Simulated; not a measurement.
# O4Na4Cu4, a composed functional: a self-consistent calculation at fixed positions

Program: an electronic-structure code (development build), plane waves with its own PAW datasets. The cell matches entry 1536949 of the Crystallography Open Database, at 0.984 times its volume per atom.

## Input

Lengths are in Å, energies in eV and positions fractional. Keys for the starting density, mixing and convergence are left out.

```yaml
crystal:
  lattice:
    - [0.0, 0.0, 4.641482]
    - [4.40722, -4.40722, 2.320741]
    - [4.40722, 4.40722, -2.320741]
  atoms:
    - { symbol: O, position: [0.0, 0.2917, 0.2917] }
    - { symbol: O, position: [0.2917, 0.7083, 0.2917] }
    - { symbol: O, position: [0.0, 0.7083, 0.7083] }
    - { symbol: O, position: [0.7083, 0.2917, 0.7083] }
    - { symbol: Na, position: [0.1736, 0.3264, 0.6736] }
    - { symbol: Na, position: [0.5, 0.3264, 0.3264] }
    - { symbol: Na, position: [0.8264, 0.6736, 0.3264] }
    - { symbol: Na, position: [0.5, 0.6736, 0.6736] }
    - { symbol: Cu, position: [0.1483, 0.0, 0.2966] }
    - { symbol: Cu, position: [0.1483, 0.7034, 0.0] }
    - { symbol: Cu, position: [0.8517, 0.0, 0.7034] }
    - { symbol: Cu, position: [0.8517, 0.2966, 0.0] }
kpoints:
  mp_grid: { grid: [5, 3, 3], shift: [0.5, 0.5, 0.5] }
magnetization:
  spin_polarized: false
scf:
  occupations: { method: fermi_dirac }
  lower_state_search: "off"
hamiltonian:
  pseudopotentials: { kind: paw }
  xc: { exchange: { b88: 0.65, pbe: 0.35 }, correlation: pbe }
basis:
  ecutwfc: 420
```

## Result

- Free energy: -34748.9461 eV per cell, -2895.7455 eV per atom (its zero depends on the PAW datasets)
- Energy extrapolated to zero smearing: -34748.9459 eV per cell
- Valence electrons: 136
- k-points at the start of the run: 16
- Spin: not polarised

Electrons near each atom are the smooth valence density's integral over a sphere (radii in Å: O 0.95, Na 1.40, Cu 1.40). The spheres may overlap, only waves up to 11 Å⁻¹ are summed, and the values aren't ionic charges.

| Atom | Electrons |
|---|---|
| O 1 | 5.71 |
| O 2 | 5.71 |
| O 3 | 5.71 |
| O 4 | 5.71 |
| Na 5 | 8.45 |
| Na 6 | 8.45 |
| Na 7 | 8.45 |
| Na 8 | 8.45 |
| Cu 9 | 19.22 |
| Cu 10 | 19.22 |
| Cu 11 | 19.22 |
| Cu 12 | 19.22 |

Long-wave Fourier components of the smooth valence density, as the integral over the cell of the density times exp(-iG·r), in electrons:

| h k l | d, Å | Re | Im |
|---|---|---|---|
| 0 0 1 | 6.233 | 4.11 | 0.00 |
| 0 1 0 | 6.233 | 4.11 | 0.00 |
| 0 1 1 | 4.407 | -11.2 | 0.00 |
| 0 1 -1 | 4.407 | -11.2 | 0.00 |
| 1 0 0 | 4.107 | 38.6 | 0.00 |
| 1 0 -1 | 4.107 | 38.6 | 0.00 |
| 1 1 0 | 4.107 | 38.6 | 0.00 |
| 1 1 -1 | 4.107 | 38.6 | 0.00 |
| 0 0 2 | 3.116 | -26.5 | 0.00 |
| 0 2 0 | 3.116 | -26.5 | 0.00 |
| 1 0 1 | 3.005 | -6.30 | 0.00 |
| 1 0 -2 | 3.005 | -6.30 | 0.00 |
| 1 1 1 | 3.005 | -6.30 | 0.00 |
| 1 1 -2 | 3.005 | -6.30 | 0.00 |

This state isn't known to be the ground state.
